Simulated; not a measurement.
# Ga3Mg3La3, PBE: a self-consistent calculation at fixed positions

Program: an electronic-structure code (development build), plane waves with its own PAW datasets. The cell is strained, with displaced atoms. It was generated, and needn't be a real material.

## Input

Lengths are in Å, energies in eV and positions fractional. Keys for the starting density, mixing and convergence are left out.

```yaml
crystal:
  lattice:
    - [7.458166, 0.04673, 0.029692]
    - [-3.688614, 6.491377, -0.010091]
    - [0.017951, 0.00332, 4.507691]
  atoms:
    - { symbol: Ga, position: [0.316229, 0.632427, 0.565011] }
    - { symbol: Ga, position: [0.697597, 0.339737, 0.486445] }
    - { symbol: Ga, position: [0.97415, 0.015075, 0.026872] }
    - { symbol: Mg, position: [0.285076, 0.017788, 0.528516] }
    - { symbol: Mg, position: [0.753108, 0.743594, 0.536719] }
    - { symbol: Mg, position: [0.054896, 0.243684, 0.439534] }
    - { symbol: La, position: [0.567418, 0.980495, 0.973381] }
    - { symbol: La, position: [0.441695, 0.431693, 0.018833] }
    - { symbol: La, position: [0.992401, 0.579069, 0.996583] }
kpoints:
  mp_grid: { grid: [3, 3, 4], shift: [0.5, 0.0, 0.0] }
magnetization:
  spin_polarized: false
scf:
  occupations: { method: fermi_dirac }
  lower_state_search: "off"
hamiltonian:
  pseudopotentials: { kind: paw }
  xc: pbe
basis:
  ecutwfc: 420
```

## Result

- Free energy: -35873.6223 eV per cell, -3985.9580 eV per atom (its zero depends on the PAW datasets)
- Energy extrapolated to zero smearing: -35873.5507 eV per cell
- Valence electrons: 102
- k-points at the start of the run: 19
- Spin: not polarised

Electrons near each atom are the smooth valence density's integral over a sphere (radii in Å: Ga 1.40, Mg 1.40, La 1.40). The spheres may overlap, only waves up to 11 Å⁻¹ are summed, and the values aren't ionic charges.

| Atom | Electrons |
|---|---|
| Ga 1 | 12.15 |
| Ga 2 | 12.09 |
| Ga 3 | 12.06 |
| Mg 4 | 8.97 |
| Mg 5 | 8.96 |
| Mg 6 | 9.11 |
| La 7 | 8.26 |
| La 8 | 8.28 |
| La 9 | 8.25 |

Long-wave Fourier components of the smooth valence density, as its integral over the cell times exp(-iG·r), in electrons:

| h k l | d, Å | Re | Im |
|---|---|---|---|
| 0 1 0 | 6.514 | -0.44 | -1.86 |
| 1 0 0 | 6.507 | 2.48 | 0.32 |
| 1 -1 0 | 6.438 | 4.55 | 2.98 |
| 0 0 1 | 4.508 | -14.1 | 2.39 |
| 1 1 0 | 3.773 | 10.8 | -5.39 |
| 1 -2 0 | 3.733 | 15.2 | -2.44 |
| 2 -1 0 | 3.729 | 20.9 | 7.50 |
| 1 0 1 | 3.719 | 9.94 | -2.73 |
| 0 1 1 | 3.709 | 0.84 | 0.81 |
| 0 1 -1 | 3.704 | 18.6 | 3.61 |
| 1 -1 1 | 3.703 | 6.26 | -0.84 |
| 1 0 -1 | 3.692 | 4.34 | 9.58 |
| 1 -1 -1 | 3.682 | 6.74 | 6.61 |
| 0 2 0 | 3.257 | 6.73 | -4.76 |

This state isn't known to be the ground state.
